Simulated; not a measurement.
# Gd3Au3Cd3, r2SCAN: a self-consistent calculation at fixed positions

Program: an electronic-structure code (development build), plane waves with its own PAW datasets. The cell is a known structure type with other elements put in, at an estimated volume. It was generated, and needn't be a real material.

## Input

Lengths are in Å, energies in eV and positions fractional. Keys for the starting density, mixing and convergence are left out.

```yaml
crystal:
  lattice:
    - [3.87714633, 6.71540999, 0.0]
    - [-3.87714633, 6.71540999, 0.0]
    - [0.0, 0.0, 4.00682763]
  atoms:
    - { symbol: Gd, position: [0.59347, 0.40653, 0.0] }
    - { symbol: Gd, position: [0.40653, 0.0, 0.0] }
    - { symbol: Gd, position: [0.0, 0.59347, 0.0] }
    - { symbol: Au, position: [0.0, 0.0, 0.0] }
    - { symbol: Au, position: [0.6667, 0.6666, 0.5] }
    - { symbol: Au, position: [0.3333, 0.3334, 0.5] }
    - { symbol: Cd, position: [0.25365, 0.74635, 0.5] }
    - { symbol: Cd, position: [0.74635, 0.0, 0.5] }
    - { symbol: Cd, position: [0.0, 0.25365, 0.5] }
kpoints:
  mp_grid: { grid: [3, 3, 5], shift: [0.0, 0.0, 0.0] }
magnetization:
  spin_polarized: false
scf:
  occupations: { method: fermi_dirac, width: 0.0262 }
hamiltonian:
  pseudopotentials: { kind: paw }
  xc: r2scan
basis:
  ecutwfc: 500
```

## Result

- Free energy: -92316.1929 eV per cell, -10257.3548 eV per atom (its zero depends on the PAW datasets)
- Energy extrapolated to zero smearing: -92316.1801 eV per cell
- Valence electrons: 171
- k-points at the start of the run: 23 (the crystal's symmetry wasn't imposed)
- Spin: not polarised

Electrons near each atom are the smooth valence density's integral over a sphere (radii in Å: Gd 1.40, Au 1.40, Cd 1.40). The spheres may overlap, only waves up to 11 Å⁻¹ are summed, and the values aren't ionic charges.

| Atom | Electrons |
|---|---|
| Gd 1 | 15.82 |
| Gd 2 | 15.83 |
| Gd 3 | 15.82 |
| Au 4 | 17.99 |
| Au 5 | 17.96 |
| Au 6 | 17.96 |
| Cd 7 | 18.84 |
| Cd 8 | 18.84 |
| Cd 9 | 18.84 |

Long-wave Fourier components of the smooth valence density, as its integral over the cell times exp(-iG·r), in electrons:

| h k l | d, Å | Re | Im |
|---|---|---|---|
| 0 1 0 | 6.715 | 6.94 | 0.00 |
| 1 0 0 | 6.715 | 6.95 | 0.00 |
| 1 1 0 | 6.715 | 6.95 | 0.00 |
| 0 0 1 | 4.007 | -23.1 | 0.00 |
| 1 -1 0 | 3.877 | 9.92 | 6.19 |
| 1 2 0 | 3.877 | 9.92 | 6.19 |
| 2 1 0 | 3.877 | 9.92 | -6.19 |
| 0 1 1 | 3.441 | 4.52 | 0.00 |
| 0 1 -1 | 3.441 | 4.52 | 0.00 |
| 1 0 1 | 3.441 | 4.50 | 0.00 |
| 1 0 -1 | 3.441 | 4.50 | 0.00 |
| 1 1 1 | 3.441 | 4.50 | 0.00 |
| 1 1 -1 | 3.441 | 4.50 | 0.00 |
| 0 2 0 | 3.358 | 5.99 | 0.00 |

This state isn't known to be the ground state.
